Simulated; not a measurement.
# Cu2S2, HSE06: a self-consistent calculation at fixed positions

Program: an electronic-structure code (development build), plane waves with its own PAW datasets. The cell is a known structure type with other elements put in, at an estimated volume. It was generated, and needn't be a real material.

## Input

Lengths are in Å, energies in eV and positions fractional. Keys for the starting density, mixing and convergence are left out.

```yaml
crystal:
  lattice:
    - [3.387956, 0.0, 0.0]
    - [0.0, 3.387956, 0.0]
    - [0.0, 0.0, 6.021972]
  atoms:
    - { symbol: Cu, position: [0.0, 0.5, 0.19], spin: 1.0 }
    - { symbol: Cu, position: [0.5, 0.0, 0.81], spin: -1.0 }
    - { symbol: S, position: [0.0, 0.5, 0.69] }
    - { symbol: S, position: [0.5, 0.0, 0.31] }
kpoints:
  mp_grid: { grid: [3, 3, 2], shift: [0, 0, 0] }
magnetization:
  spin_polarized: true
scf:
  occupations: { method: fermi_dirac }
hamiltonian:
  pseudopotentials: { kind: paw }
  xc: hse06
basis:
  ecutwfc: 420
```

## Result

The hybrid ran on the mesh above. Its free energy and density were then corrected to a 5×5×3 mesh, by adding the change that a PBE run showed between the two meshes.

- Free energy: -15052.4441 eV per cell, -3763.1110 eV per atom (its zero depends on the PAW datasets)
- Valence electrons: 50
- k-points at the start of the run: 6
- Spin: collinear
- Total spin moment of the cell: about -0.2 μB

Electrons near each atom are the smooth valence density's integral over a sphere (radii in Å: Cu 1.40, S 1.32). The spheres may overlap, only waves up to 11 Å⁻¹ are summed, and the values aren't ionic charges. The spin moments are the program's own, from other spheres that don't overlap.

| Atom | Electrons | Spin moment, μB |
|---|---|---|
| Cu 1 | 18.24 | -0.04 |
| Cu 2 | 18.24 | -0.04 |
| S 3 | 5.17 | -0.04 |
| S 4 | 5.17 | -0.04 |

Long-wave Fourier components of the smooth valence density, as the integral over the cell of the density times exp(-iG·r), in electrons:

| h k l | d, Å | Re | Im |
|---|---|---|---|
| 0 0 1 | 6.022 | 9.33 | 0.00 |
| 0 0 2 | 3.011 | -25.1 | 0.00 |
| 0 1 1 | 2.953 | 0.00 | 22.2 |
| 0 1 -1 | 2.953 | 0.00 | -22.2 |
| 1 0 1 | 2.953 | 0.00 | -22.2 |
| 1 0 -1 | 2.953 | 0.00 | 22.2 |
| 1 1 0 | 2.396 | -29.0 | 0.00 |
| 1 -1 0 | 2.396 | -29.0 | 0.00 |
| 0 1 2 | 2.251 | 0.00 | 18.7 |
| 0 1 -2 | 2.251 | 0.00 | -18.7 |
| 1 0 2 | 2.251 | 0.00 | -18.7 |
| 1 0 -2 | 2.251 | 0.00 | 18.7 |
| 1 1 1 | 2.226 | -8.21 | 0.00 |
| 1 1 -1 | 2.226 | -8.21 | 0.00 |

This state isn't known to be the ground state. The atoms' spin moments are those before the correction to the finer mesh.
